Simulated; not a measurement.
# Cs6Pr2, r2SCAN +U: a self-consistent calculation at fixed positions

Program: an electronic-structure code (development build), plane waves with its own PAW datasets. The cell is a known structure type with other elements put in, at an estimated volume. It was generated, and needn't be a real material.

## Input

Lengths are in Å, energies in eV and positions fractional. Keys for the starting density, mixing and convergence are left out.

```yaml
crystal:
  lattice:
    - [4.397587, 7.616841, 0.0]
    - [-4.397587, 7.616841, 0.0]
    - [0.0, 0.0, 4.901449]
  atoms:
    - { symbol: Cs, position: [0.2971, 0.0858, 0.25] }
    - { symbol: Cs, position: [0.9142, 0.3829, 0.75] }
    - { symbol: Cs, position: [0.6171, 0.2971, 0.25] }
    - { symbol: Cs, position: [0.7029, 0.9142, 0.75] }
    - { symbol: Cs, position: [0.0858, 0.6171, 0.25] }
    - { symbol: Cs, position: [0.3829, 0.7029, 0.75] }
    - { symbol: Pr, position: [0.6667, 0.6666, 0.25] }
    - { symbol: Pr, position: [0.3334, 0.3333, 0.75] }
kpoints:
  mp_grid: { grid: [3, 3, 4], shift: [0.0, 0.0, 0.0] }
magnetization:
  spin_polarized: false
scf:
  occupations: { method: gaussian, width: 0.0122 }
hamiltonian:
  pseudopotentials: { kind: paw }
  xc: r2scan
  hubbard:
    projectors: all-electron-ortho-atomic
    sites: [{ species: Pr, l: f, u_eff: 5.67 }]
basis:
  ecutwfc: 500
```

## Result

- Free energy: -47997.4091 eV per cell, -5999.6761 eV per atom (its zero depends on the PAW datasets)
- Energy extrapolated to zero smearing: -47997.4083 eV per cell
- Valence electrons: 80
- k-points at the start of the run: 15
- Spin: not polarised

Electrons near each atom are the smooth valence density's integral over a sphere (radii in Å: Cs 1.40, Pr 1.40). The spheres may overlap, only waves up to 11 Å⁻¹ are summed, and the values aren't ionic charges.

| Atom | Electrons |
|---|---|
| Cs 1 | 6.75 |
| Cs 2 | 6.75 |
| Cs 3 | 6.75 |
| Cs 4 | 6.75 |
| Cs 5 | 6.75 |
| Cs 6 | 6.75 |
| Pr 7 | 10.66 |
| Pr 8 | 10.66 |

Eigenvalues of the Hubbard occupation matrices (for one spin):

- Pr 7 4f: 0.00 0.00 0.00 0.00 0.00 0.01 1.00
- Pr 8 4f: 0.00 0.00 0.00 0.00 0.00 0.01 1.00

Long-wave Fourier components of the smooth valence density, as its integral over the cell times exp(-iG·r), in electrons:

| h k l | d, Å | Re | Im |
|---|---|---|---|
| 1 0 0 | 7.617 | -13.8 | 0.00 |
| 0 1 0 | 7.617 | -13.8 | 0.00 |
| 1 1 0 | 7.617 | -13.8 | 0.00 |
| 1 -1 0 | 4.398 | 4.94 | -0.01 |
| 2 1 0 | 4.398 | 4.96 | 0.00 |
| 1 2 0 | 4.398 | 4.95 | 0.01 |
| 0 1 1 | 4.122 | 6.27 | 0.00 |
| 0 1 -1 | 4.122 | -6.27 | 0.00 |
| 1 0 1 | 4.122 | 6.27 | -0.01 |
| 1 0 -1 | 4.122 | -6.27 | 0.01 |
| 1 1 1 | 4.122 | -6.27 | 0.01 |
| 1 1 -1 | 4.122 | 6.27 | -0.01 |
| 2 0 0 | 3.808 | -9.77 | 0.00 |
| 0 2 0 | 3.808 | -9.75 | 0.00 |

This state isn't known to be the ground state.
